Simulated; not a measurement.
# Pb4Sr2Al4, PBE: a self-consistent calculation at fixed positions

Program: an electronic-structure code (development build), plane waves with its own PAW datasets. The cell is strained, with displaced atoms. It was generated, and needn't be a real material.

## Input

Lengths are in Å, energies in eV and positions fractional. Keys for the starting density, mixing and convergence are left out.

```yaml
crystal:
  lattice:
    - [-0.008165, 8.977207, 0.070396]
    - [4.372214, -0.004083, 0.061002]
    - [2.10754, 2.198105, -5.553844]
  atoms:
    - { symbol: Pb, position: [0.184989, 0.382735, 0.24934] }
    - { symbol: Pb, position: [0.687518, 0.370946, 0.248612] }
    - { symbol: Pb, position: [0.29595, 0.63823, 0.771684] }
    - { symbol: Pb, position: [0.81226, 0.618436, 0.745652] }
    - { symbol: Sr, position: [0.000969, 0.007909, 0.003668] }
    - { symbol: Sr, position: [0.498124, 0.003814, 0.992834] }
    - { symbol: Al, position: [0.371313, 0.246874, 0.48601] }
    - { symbol: Al, position: [0.870529, 0.211004, 0.508426] }
    - { symbol: Al, position: [0.123904, 0.770267, 0.486208] }
    - { symbol: Al, position: [0.625539, 0.739189, 0.498453] }
kpoints:
  mp_grid: { grid: [2, 5, 3], shift: [0.5, 0.0, 0.0] }
magnetization:
  spin_polarized: false
scf:
  occupations: { method: fermi_dirac }
  lower_state_search: "off"
hamiltonian:
  pseudopotentials: { kind: paw }
  xc: pbe
basis:
  ecutwfc: 420
```

## Result

- Free energy: -56860.2710 eV per cell, -5686.0271 eV per atom (its zero depends on the PAW datasets)
- Energy extrapolated to zero smearing: -56860.2193 eV per cell
- Valence electrons: 88
- k-points at the start of the run: 15
- Spin: not polarised

Electrons near each atom are the smooth valence density's integral over a sphere (radii in Å: Pb 1.40, Sr 1.40, Al 1.40). The spheres may overlap, only waves up to 11 Å⁻¹ are summed, and the values aren't ionic charges.

| Atom | Electrons |
|---|---|
| Pb 1 | 12.54 |
| Pb 2 | 12.47 |
| Pb 3 | 12.44 |
| Pb 4 | 12.50 |
| Sr 5 | 8.12 |
| Sr 6 | 8.11 |
| Al 7 | 2.24 |
| Al 8 | 2.34 |
| Al 9 | 2.33 |
| Al 10 | 2.27 |

Long-wave Fourier components of the smooth valence density, as its integral over the cell times exp(-iG·r), in electrons:

| h k l | d, Å | Re | Im |
|---|---|---|---|
| 1 0 0 | 8.378 | 1.42 | -0.49 |
| 1 0 1 | 5.696 | -0.49 | -1.38 |
| 0 0 1 | 5.600 | 8.97 | -0.18 |
| 2 0 0 | 4.189 | -16.5 | -1.76 |
| 2 0 1 | 4.144 | -14.7 | -0.80 |
| 0 1 0 | 4.111 | -14.5 | -0.01 |
| 0 1 1 | 4.034 | -16.1 | 0.89 |
| 1 0 -1 | 4.034 | -0.62 | -2.04 |
| 1 -1 0 | 3.886 | -2.33 | -0.62 |
| 1 1 1 | 3.847 | 2.00 | -0.28 |
| 1 1 0 | 3.522 | 0.52 | 0.09 |
| 1 -1 -1 | 3.454 | -2.10 | 2.58 |
| 2 -1 0 | 3.135 | 38.3 | 2.86 |
| 2 1 1 | 3.128 | 38.6 | 0.15 |

This state isn't known to be the ground state.
